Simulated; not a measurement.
# RbF3V, HSE06: a self-consistent calculation at fixed positions

Program: an electronic-structure code (development build), plane waves with its own PAW datasets. The cell matches entry 4344528 of the Crystallography Open Database, at 0.972 times its volume per atom.

## Input

Lengths are in Å, energies in eV and positions fractional. Keys for the starting density, mixing and convergence are left out.

```yaml
crystal:
  lattice:
    - [4.14316357, 0.0, 0.0]
    - [0.0, 4.14316357, 0.0]
    - [0.0, 0.0, 4.14316357]
  atoms:
    - { symbol: Rb, position: [0.0, 0.0, 0.0] }
    - { symbol: F, position: [0.5, 0.5, 0.0] }
    - { symbol: F, position: [0.0, 0.5, 0.5] }
    - { symbol: F, position: [0.5, 0.0, 0.5] }
    - { symbol: V, position: [0.5, 0.5, 0.5], spin: 2.0 }
kpoints:
  mp_grid: { grid: [3, 3, 3], shift: [0, 0, 0] }
magnetization:
  spin_polarized: true
scf:
  occupations: { method: fermi_dirac, width: 0.0139 }
hamiltonian:
  pseudopotentials: { kind: paw }
  xc: hse06
basis:
  ecutwfc: 420
```

## Result

The hybrid ran on the mesh above. Its free energy and density were then corrected to a 4×4×4 mesh, by adding the change that a PBE run showed between the two meshes.

- Free energy: -8612.0509 eV per cell, -1722.4102 eV per atom (its zero depends on the PAW datasets)
- Valence electrons: 43
- k-points at the start of the run: 4
- Spin: collinear
- Total spin moment of the cell: about 3.0 μB

Electrons near each atom are the smooth valence density's integral over a sphere (radii in Å: Rb 1.40, F 0.96, V 1.40). The spheres may overlap, only waves up to 11 Å⁻¹ are summed, and the values aren't ionic charges. The spin moments are the program's own, from other spheres that don't overlap.

| Atom | Electrons | Spin moment, μB |
|---|---|---|
| Rb 1 | 7.50 | 0.00 |
| F 2 | 6.78 | 0.03 |
| F 3 | 6.78 | 0.03 |
| F 4 | 6.78 | 0.03 |
| V 5 | 12.31 | 2.27 |

Long-wave Fourier components of the smooth valence density, as its integral over the cell times exp(-iG·r), in electrons:

| h k l | d, Å | Re | Im |
|---|---|---|---|
| 0 0 1 | 4.143 | -10.5 | 0.00 |
| 0 1 0 | 4.143 | -10.5 | 0.00 |
| 1 0 0 | 4.143 | -10.5 | 0.00 |
| 0 1 1 | 2.930 | 6.82 | 0.00 |
| 0 1 -1 | 2.930 | 6.82 | 0.00 |
| 1 0 1 | 2.930 | 6.82 | 0.00 |
| 1 0 -1 | 2.930 | 6.82 | 0.00 |
| 1 1 0 | 2.930 | 6.82 | 0.00 |
| 1 -1 0 | 2.930 | 6.82 | 0.00 |
| 1 1 1 | 2.392 | 10.1 | 0.00 |
| 1 1 -1 | 2.392 | 10.1 | 0.00 |
| 1 -1 1 | 2.392 | 10.1 | 0.00 |
| 1 -1 -1 | 2.392 | 10.1 | 0.00 |
| 0 0 2 | 2.072 | 20.6 | 0.00 |

This state isn't known to be the ground state. A hybrid can settle in a wrong state on a partly filled d or f shell, so these values are doubtful.
